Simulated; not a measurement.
# Mo2P2O10, PBE: a self-consistent calculation at fixed positions

Program: an electronic-structure code (development build), plane waves with its own PAW datasets. The cell is strained, with displaced atoms. It was generated, and needn't be a real material.

## Input

Lengths are in Å, energies in eV and positions fractional. Keys for the starting density, mixing and convergence are left out.

```yaml
crystal:
  lattice:
    - [3.785389, 3.638148, -0.044591]
    - [3.726143, -3.577327, 0.049925]
    - [3.505539, 0.112467, -6.561733]
  atoms:
    - { symbol: Mo, position: [0.716766, 0.267563, 0.496551] }
    - { symbol: Mo, position: [0.265398, 0.764408, 0.978517] }
    - { symbol: P, position: [0.847688, 0.624235, 0.776879] }
    - { symbol: P, position: [0.610134, 0.857269, 0.280485] }
    - { symbol: O, position: [0.079112, 0.422609, 0.262145] }
    - { symbol: O, position: [0.42759, 0.080399, 0.774611] }
    - { symbol: O, position: [0.879308, 0.872916, 0.592355] }
    - { symbol: O, position: [0.877646, 0.926927, 0.090732] }
    - { symbol: O, position: [0.094418, 0.545931, 0.84019] }
    - { symbol: O, position: [0.548286, 0.100975, 0.363419] }
    - { symbol: O, position: [0.799107, 0.378477, 0.710378] }
    - { symbol: O, position: [0.392818, 0.812621, 0.223118] }
    - { symbol: O, position: [0.563392, 0.551517, 0.963779] }
    - { symbol: O, position: [0.532315, 0.557553, 0.45872] }
kpoints:
  mp_grid: { grid: [4, 4, 3], shift: [0.0, 0.5, 0.5] }
magnetization:
  spin_polarized: false
scf:
  occupations: { method: fermi_dirac }
  lower_state_search: "off"
hamiltonian:
  pseudopotentials: { kind: paw }
  xc: pbe
basis:
  ecutwfc: 420
```

## Result

- Free energy: -17096.6154 eV per cell, -1221.1868 eV per atom (its zero depends on the PAW datasets)
- Energy extrapolated to zero smearing: -17096.4597 eV per cell
- Valence electrons: 98
- k-points at the start of the run: 24
- Spin: not polarised

Electrons near each atom are the smooth valence density's integral over a sphere (radii in Å: Mo 1.40, P 1.39, O 0.95). The spheres may overlap, only waves up to 11 Å⁻¹ are summed, and the values aren't ionic charges.

| Atom | Electrons |
|---|---|
| Mo 1 | 13.36 |
| Mo 2 | 13.02 |
| P 3 | 9.55 |
| P 4 | 9.97 |
| O 5 | 5.53 |
| O 6 | 5.71 |
| O 7 | 5.90 |
| O 8 | 5.84 |
| O 9 | 5.85 |
| O 10 | 5.92 |
| O 11 | 5.89 |
| O 12 | 6.04 |
| O 13 | 5.90 |
| O 14 | 5.94 |

Long-wave Fourier components of the smooth valence density, as its integral over the cell times exp(-iG·r), in electrons:

| h k l | d, Å | Re | Im |
|---|---|---|---|
| 0 0 1 | 6.563 | -0.75 | 1.51 |
| 1 0 0 | 4.886 | -9.48 | 10.3 |
| 0 1 0 | 4.875 | -4.74 | 8.82 |
| 1 0 1 | 4.857 | 1.63 | -16.1 |
| 0 1 1 | 4.727 | 1.77 | 15.3 |
| 1 1 1 | 3.752 | -0.43 | -3.35 |
| 1 -1 0 | 3.607 | -21.0 | -0.96 |
| 0 1 -1 | 3.413 | -3.41 | 25.7 |
| 1 0 -1 | 3.374 | 8.17 | -25.6 |
| 1 0 2 | 3.346 | 2.82 | -5.28 |
| 1 1 0 | 3.314 | 9.90 | 0.90 |
| 0 0 2 | 3.281 | 4.20 | 6.71 |
| 0 1 2 | 3.264 | 1.38 | -4.43 |
| 1 1 2 | 3.204 | 34.3 | -1.20 |

This state isn't known to be the ground state.
